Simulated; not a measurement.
# Ir2Br2O2, PBE +U: a self-consistent calculation at fixed positions

Program: an electronic-structure code (development build), plane waves with its own PAW datasets. The cell is a known structure type with other elements put in, at an estimated volume. It was generated, and needn't be a real material.

## Input

Lengths are in Å, energies in eV and positions fractional. Keys for the starting density, mixing and convergence are left out.

```yaml
crystal:
  lattice:
    - [3.949727, 0.0, 0.0]
    - [0.0, 8.057443, 0.0]
    - [0.0, 0.0, 3.47576]
  atoms:
    - { symbol: Ir, position: [0.0, 0.097, 0.5], spin: 1, spin_axis: [-0.67203, -0.73939, -0.04093] }
    - { symbol: Ir, position: [0.5, 0.903, 0.0], spin: 1, spin_axis: [0.4503, -0.80637, 0.38341] }
    - { symbol: Br, position: [0.0, 0.305, 0.0] }
    - { symbol: Br, position: [0.5, 0.695, 0.5] }
    - { symbol: O, position: [0.0, 0.917, 0.0] }
    - { symbol: O, position: [0.5, 0.083, 0.5] }
kpoints:
  mp_grid: { grid: [5, 3, 5], shift: [0.5, 0.0, 0.5] }
magnetization:
  noncollinear: true
  spin_orbit: false
scf:
  occupations: { method: fermi_dirac }
hamiltonian:
  pseudopotentials: { kind: paw }
  xc: pbe
  hubbard:
    sites: [{ species: Ir, l: d, u_eff: 2.21 }]
    projectors: all-electron-ortho-atomic
basis:
  ecutwfc: 420
```

## Result

- Free energy: -30564.5090 eV per cell, -5094.0848 eV per atom (its zero depends on the PAW datasets)
- Energy extrapolated to zero smearing: -30564.5075 eV per cell
- Valence electrons: 60
- k-points at the start of the run: 75
- Spin: spinor wavefunctions, with every site's spin moment under 0.01 μB

Electrons near each atom are the smooth valence density's integral over a sphere (radii in Å: Ir 1.40, Br 1.40, O 0.95). The spheres may overlap, only waves up to 11 Å⁻¹ are summed, and the values aren't ionic charges.

| Atom | Electrons |
|---|---|
| Ir 1 | 16.27 |
| Ir 2 | 16.27 |
| Br 3 | 6.25 |
| Br 4 | 6.25 |
| O 5 | 5.72 |
| O 6 | 5.72 |

Eigenvalues of the Hubbard occupation matrices (spin and orbital together):

- Ir 1 5d: 0.39 0.39 0.46 0.46 0.98 0.98 0.98 0.98 0.98 0.98
- Ir 2 5d: 0.39 0.39 0.46 0.46 0.98 0.98 0.98 0.98 0.98 0.98

Long-wave Fourier components of the smooth valence density, as its integral over the cell times exp(-iG·r), in electrons:

| h k l | d, Å | Re | Im |
|---|---|---|---|
| 0 1 0 | 8.057 | 31.4 | 0.00 |
| 0 2 0 | 4.029 | 6.87 | 0.00 |
| 1 1 0 | 3.546 | 0.00 | -15.0 |
| 1 -1 0 | 3.546 | 0.00 | 15.0 |
| 0 1 1 | 3.192 | 0.00 | 10.6 |
| 0 1 -1 | 3.192 | 0.00 | 10.6 |
| 1 2 0 | 2.820 | 0.00 | -7.21 |
| 1 -2 0 | 2.820 | 0.00 | 7.21 |
| 0 3 0 | 2.686 | -0.72 | 0.00 |
| 0 2 1 | 2.632 | 0.00 | 25.9 |
| 0 2 -1 | 2.632 | 0.00 | 25.9 |
| 1 0 1 | 2.609 | -4.99 | 0.00 |
| 1 0 -1 | 2.609 | -4.99 | 0.00 |
| 1 1 1 | 2.482 | -7.78 | 0.00 |

This state isn't known to be the ground state.
